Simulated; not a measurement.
# Sb2Hg6Lu, r2SCAN: a self-consistent calculation at fixed positions

Program: an electronic-structure code (development build), plane waves with its own PAW datasets. The cell is a known structure type with other elements put in, at an estimated volume. It was generated, and needn't be a real material.

## Input

Lengths are in Å, energies in eV and positions fractional. Keys for the starting density, mixing and convergence are left out.

```yaml
crystal:
  lattice:
    - [8.184491, 0.0, 0.0]
    - [-4.092245, 7.087982, 0.0]
    - [0.0, 0.0, 4.210453]
  atoms:
    - { symbol: Sb, position: [0.3333, 0.6667, 0.0] }
    - { symbol: Sb, position: [0.6667, 0.3333, 0.0] }
    - { symbol: Hg, position: [0.242, 0.0, 0.0] }
    - { symbol: Hg, position: [0.758, 0.758, 0.0] }
    - { symbol: Hg, position: [0.0, 0.242, 0.0] }
    - { symbol: Hg, position: [0.597, 0.0, 0.5] }
    - { symbol: Hg, position: [0.403, 0.403, 0.5] }
    - { symbol: Hg, position: [0.0, 0.597, 0.5] }
    - { symbol: Lu, position: [0.0, 0.0, 0.5] }
kpoints:
  mp_grid: { grid: [3, 3, 4], shift: [0.0, 0.0, 0.0] }
magnetization:
  spin_polarized: false
scf:
  occupations: { method: fermi_dirac }
  lower_state_search: "off"
hamiltonian:
  pseudopotentials: { kind: paw }
  xc: r2scan
basis:
  ecutwfc: 500
```

## Result

- Free energy: -110708.2641 eV per cell, -12300.9182 eV per atom (its zero depends on the PAW datasets)
- Energy extrapolated to zero smearing: -110708.1816 eV per cell
- Valence electrons: 175
- k-points at the start of the run: 12
- Spin: not polarised

Electrons near each atom are the smooth valence density's integral over a sphere (radii in Å: Sb 1.40, Hg 1.40, Lu 1.40). The spheres may overlap, only waves up to 11 Å⁻¹ are summed, and the values aren't ionic charges.

| Atom | Electrons |
|---|---|
| Sb 1 | 12.91 |
| Sb 2 | 12.91 |
| Hg 3 | 18.64 |
| Hg 4 | 18.63 |
| Hg 5 | 18.64 |
| Hg 6 | 18.52 |
| Hg 7 | 18.52 |
| Hg 8 | 18.52 |
| Lu 9 | 22.84 |

Long-wave Fourier components of the smooth valence density, as its integral over the cell times exp(-iG·r), in electrons:

| h k l | d, Å | Re | Im |
|---|---|---|---|
| 0 1 0 | 7.088 | 17.9 | 0.00 |
| 1 0 0 | 7.088 | 17.9 | 0.00 |
| 1 -1 0 | 7.088 | 17.9 | 0.00 |
| 0 0 1 | 4.210 | 2.28 | 0.00 |
| 1 1 0 | 4.092 | 8.21 | 3.05 |
| 1 -2 0 | 4.092 | 8.21 | 3.05 |
| 2 -1 0 | 4.092 | 8.21 | -3.05 |
| 0 1 1 | 3.620 | -3.95 | 0.00 |
| 0 1 -1 | 3.620 | -3.95 | 0.00 |
| 1 0 1 | 3.620 | -3.95 | 0.00 |
| 1 0 -1 | 3.620 | -3.95 | 0.00 |
| 1 -1 1 | 3.620 | -3.96 | 0.00 |
| 1 -1 -1 | 3.620 | -3.96 | 0.00 |
| 0 2 0 | 3.544 | 18.5 | 0.00 |

This state isn't known to be the ground state.
